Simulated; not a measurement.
# K2Se4Nb2, LDA with spin-orbit coupling: a self-consistent calculation at fixed positions

Program: an electronic-structure code (development build), plane waves with its own PAW datasets. The cell is strained, with displaced atoms. It was generated, and needn't be a real material.

## Input

Lengths are in Å, energies in eV and positions fractional. Keys for the starting density, mixing and convergence are left out.

```yaml
crystal:
  lattice:
    - [3.410081, 0.002401, -4.8e-05]
    - [-1.702961, 2.961425, -0.002529]
    - [-0.000234, -0.014432, 16.697976]
  atoms:
    - { symbol: K, position: [0.967194, 0.997862, 0.999672] }
    - { symbol: K, position: [0.042234, 0.032324, 0.497419] }
    - { symbol: Se, position: [0.308496, 0.621461, 0.147397] }
    - { symbol: Se, position: [0.637611, 0.330632, 0.651972] }
    - { symbol: Se, position: [0.316482, 0.662293, 0.344968] }
    - { symbol: Se, position: [0.686888, 0.355398, 0.849781] }
    - { symbol: Nb, position: [0.050952, 0.063176, 0.254064], spin: 1, spin_axis: [-1.0e-05, -0.00086, 1.0] }
    - { symbol: Nb, position: [0.974796, 0.020564, 0.751287], spin: 1, spin_axis: [-1.0e-05, -0.00086, 1.0] }
kpoints:
  mp_grid: { grid: [6, 6, 1], shift: [0.0, 0.5, 0.5] }
magnetization:
  noncollinear: true
  spin_orbit: true
scf:
  occupations: { method: fermi_dirac }
hamiltonian:
  pseudopotentials: { kind: paw_fr }
  xc: lda
basis:
  ecutwfc: 420
```

## Result

- Free energy: -33420.8898 eV per cell, -4177.6112 eV per atom (its zero depends on the PAW datasets)
- Energy extrapolated to zero smearing: -33420.8866 eV per cell
- Valence electrons: 108
- k-points at the start of the run: 36
- Spin: spinor wavefunctions, with every site's spin moment under 0.01 μB

Electrons near each atom are the smooth valence density's integral over a sphere (radii in Å: K 1.40, Se 1.40, Nb 1.40). The spheres may overlap, only waves up to 11 Å⁻¹ are summed, and the values aren't ionic charges.

| Atom | Electrons |
|---|---|
| K 1 | 7.93 |
| K 2 | 7.90 |
| Se 3 | 15.19 |
| Se 4 | 15.24 |
| Se 5 | 15.41 |
| Se 6 | 15.27 |
| Nb 7 | 11.59 |
| Nb 8 | 11.55 |

Long-wave Fourier components of the smooth valence density, as its integral over the cell times exp(-iG·r), in electrons:

| h k l | d, Å | Re | Im |
|---|---|---|---|
| 0 0 1 | 16.698 | 0.54 | -0.12 |
| 0 0 2 | 8.349 | -27.0 | 0.71 |
| 0 0 3 | 5.566 | 1.28 | -0.26 |
| 0 0 4 | 4.175 | -10.4 | -2.26 |
| 0 0 5 | 3.340 | -4.08 | -0.49 |
| 0 1 0 | 2.963 | -2.77 | -5.68 |
| 1 0 0 | 2.957 | 3.15 | -3.11 |
| 1 -1 0 | 2.954 | 3.52 | 2.39 |
| 0 1 -1 | 2.918 | -28.6 | -0.80 |
| 0 1 1 | 2.916 | 23.8 | 2.56 |
| 1 0 -1 | 2.913 | 35.5 | 5.14 |
| 1 0 1 | 2.912 | -32.1 | 0.79 |
| 1 -1 1 | 2.909 | 29.3 | 3.19 |
| 1 -1 -1 | 2.908 | -29.7 | 1.86 |

This state isn't known to be the ground state.
